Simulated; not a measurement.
# Lu4N2Cl6, PBE: a self-consistent calculation at fixed positions

Program: an electronic-structure code (development build), plane waves with its own PAW datasets. The cell is a known structure type with other elements put in, at an estimated volume. It was generated, and needn't be a real material.

## Input

Lengths are in Å, energies in eV and positions fractional. Keys for the starting density, mixing and convergence are left out.

```yaml
crystal:
  lattice:
    - [0.0, 0.0, 5.952106]
    - [6.593357, -3.339941, 2.976053]
    - [6.593357, 3.339941, -2.976053]
  atoms:
    - { symbol: Lu, position: [0.17747, 0.91642, 0.27136] }
    - { symbol: Lu, position: [0.82253, 0.08358, 0.72864] }
    - { symbol: Lu, position: [0.32253, 0.27136, 0.91642] }
    - { symbol: Lu, position: [0.67747, 0.72864, 0.08358] }
    - { symbol: "N", position: [0.25, 0.0, 0.0] }
    - { symbol: "N", position: [0.75, 0.0, 0.0] }
    - { symbol: Cl, position: [0.75, 0.5, 0.5] }
    - { symbol: Cl, position: [0.25, 0.5, 0.5] }
    - { symbol: Cl, position: [0.3163, 0.9842, 0.6168] }
    - { symbol: Cl, position: [0.6837, 0.0158, 0.3832] }
    - { symbol: Cl, position: [0.1837, 0.6168, 0.9842] }
    - { symbol: Cl, position: [0.8163, 0.3832, 0.0158] }
kpoints:
  mp_grid: { grid: [4, 3, 3], shift: [0.5, 0.5, 0.5] }
magnetization:
  spin_polarized: false
scf:
  occupations: { method: gaussian, width: 0.0695 }
  lower_state_search: "off"
hamiltonian:
  pseudopotentials: { kind: paw }
  xc: pbe
basis:
  ecutwfc: 420
```

## Result

- Free energy: -66197.9043 eV per cell, -5516.4920 eV per atom (its zero depends on the PAW datasets)
- Energy extrapolated to zero smearing: -66197.9043 eV per cell
- Valence electrons: 152
- k-points at the start of the run: 12
- Spin: not polarised

Electrons near each atom are the smooth valence density's integral over a sphere (radii in Å: Lu 1.40, N 1.02, Cl 1.28). The spheres may overlap, only waves up to 11 Å⁻¹ are summed, and the values aren't ionic charges.

| Atom | Electrons |
|---|---|
| Lu 1 | 22.82 |
| Lu 2 | 22.82 |
| Lu 3 | 22.82 |
| Lu 4 | 22.82 |
| N 5 | 4.89 |
| N 6 | 4.89 |
| Cl 7 | 6.27 |
| Cl 8 | 6.27 |
| Cl 9 | 6.23 |
| Cl 10 | 6.23 |
| Cl 11 | 6.23 |
| Cl 12 | 6.23 |

Long-wave Fourier components of the smooth valence density, as its integral over the cell times exp(-iG·r), in electrons:

| h k l | d, Å | Re | Im |
|---|---|---|---|
| 0 1 1 | 6.593 | 36.5 | 0.00 |
| 0 0 1 | 5.959 | 33.1 | 0.00 |
| 0 1 0 | 5.959 | 33.1 | 0.00 |
| 1 0 -2 | 3.685 | -53.2 | 0.00 |
| 1 1 1 | 3.685 | -53.2 | 0.00 |
| 1 2 0 | 3.685 | 53.2 | 0.00 |
| 1 -1 -1 | 3.685 | 53.2 | 0.00 |
| 0 1 2 | 3.672 | -13.0 | 0.00 |
| 0 2 1 | 3.672 | -13.0 | 0.00 |
| 0 1 -1 | 3.340 | -39.4 | 0.00 |
| 0 2 2 | 3.297 | -30.6 | 0.00 |
| 0 0 2 | 2.979 | 5.80 | 0.00 |
| 0 2 0 | 2.979 | 5.80 | 0.00 |
| 2 1 -1 | 2.976 | 68.2 | 0.00 |

This state isn't known to be the ground state.
